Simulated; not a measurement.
# Ti2O4, HSE06: a self-consistent calculation at fixed positions

Program: an electronic-structure code (development build), plane waves with its own PAW datasets. The cell is strained, with displaced atoms. It was generated, and needn't be a real material.

## Input

Lengths are in Å, energies in eV and positions fractional. Keys for the starting density, mixing and convergence are left out.

```yaml
crystal:
  lattice:
    - [-2.07678416, 1.89239382, 4.71713967]
    - [1.77765246, -1.99975682, 4.64091615]
    - [2.0966263, 2.01959897, -4.75981393]
  atoms:
    - { symbol: Ti, position: [0.98478718, 0.00200084, 0.98451089], spin: 1.0 }
    - { symbol: Ti, position: [0.75431394, 0.2540296, 0.50996537], spin: 1.0 }
    - { symbol: O, position: [0.17422026, 0.1807675, 0.99829546] }
    - { symbol: O, position: [0.92814788, 0.4183305, 0.4902654] }
    - { symbol: O, position: [0.5798483, 0.08245318, 0.51307272] }
    - { symbol: O, position: [0.81712547, 0.81863008, 0.98801272] }
kpoints:
  mp_grid: { grid: [3, 3, 4], shift: [0, 0, 0] }
magnetization:
  spin_polarized: true
scf:
  occupations: { method: fermi_dirac }
hamiltonian:
  pseudopotentials: { kind: paw }
  xc: hse06
basis:
  ecutwfc: 420
```

## Result

The hybrid ran on the mesh above. Its free energy and density were then corrected to a 5×5×6 mesh, by adding the change that a PBE run showed between the two meshes.

- Free energy: -7270.7466 eV per cell, -1211.7911 eV per atom (its zero depends on the PAW datasets)
- Valence electrons: 48
- k-points at the start of the run: 19
- Spin: collinear, with every site's spin moment under 0.01 μB

Electrons near each atom are the smooth valence density's integral over a sphere (radii in Å: Ti 1.40, O 0.95). The spheres may overlap, only waves up to 11 Å⁻¹ are summed, and the values aren't ionic charges.

| Atom | Electrons |
|---|---|
| Ti 1 | 13.02 |
| Ti 2 | 13.05 |
| O 3 | 5.95 |
| O 4 | 5.94 |
| O 5 | 5.98 |
| O 6 | 5.96 |

Long-wave Fourier components of the smooth valence density, as its integral over the cell times exp(-iG·r), in electrons:

| h k l | d, Å | Re | Im |
|---|---|---|---|
| 1 1 -1 | 4.671 | -0.06 | -0.24 |
| 1 0 -1 | 3.656 | 13.0 | -12.2 |
| 0 1 -1 | 3.636 | 12.2 | 11.3 |
| 1 0 0 | 3.580 | 12.7 | 13.5 |
| 0 1 0 | 3.498 | 11.8 | -12.9 |
| 0 0 1 | 2.763 | -0.01 | 1.57 |
| 1 -1 0 | 2.738 | -0.04 | 1.10 |
| 2 1 -2 | 2.503 | -2.34 | -1.56 |
| 1 2 -2 | 2.463 | -1.44 | 1.42 |
| 1 1 -2 | 2.443 | 2.25 | 0.06 |
| 2 1 -1 | 2.411 | -1.47 | 2.10 |
| 2 0 -1 | 2.392 | 2.35 | 0.76 |
| 1 2 -1 | 2.355 | -1.69 | -1.81 |
| 2 2 -2 | 2.336 | 7.23 | 0.07 |

This state isn't known to be the ground state. A hybrid can settle in a wrong state on a partly filled d or f shell, so these values are doubtful.
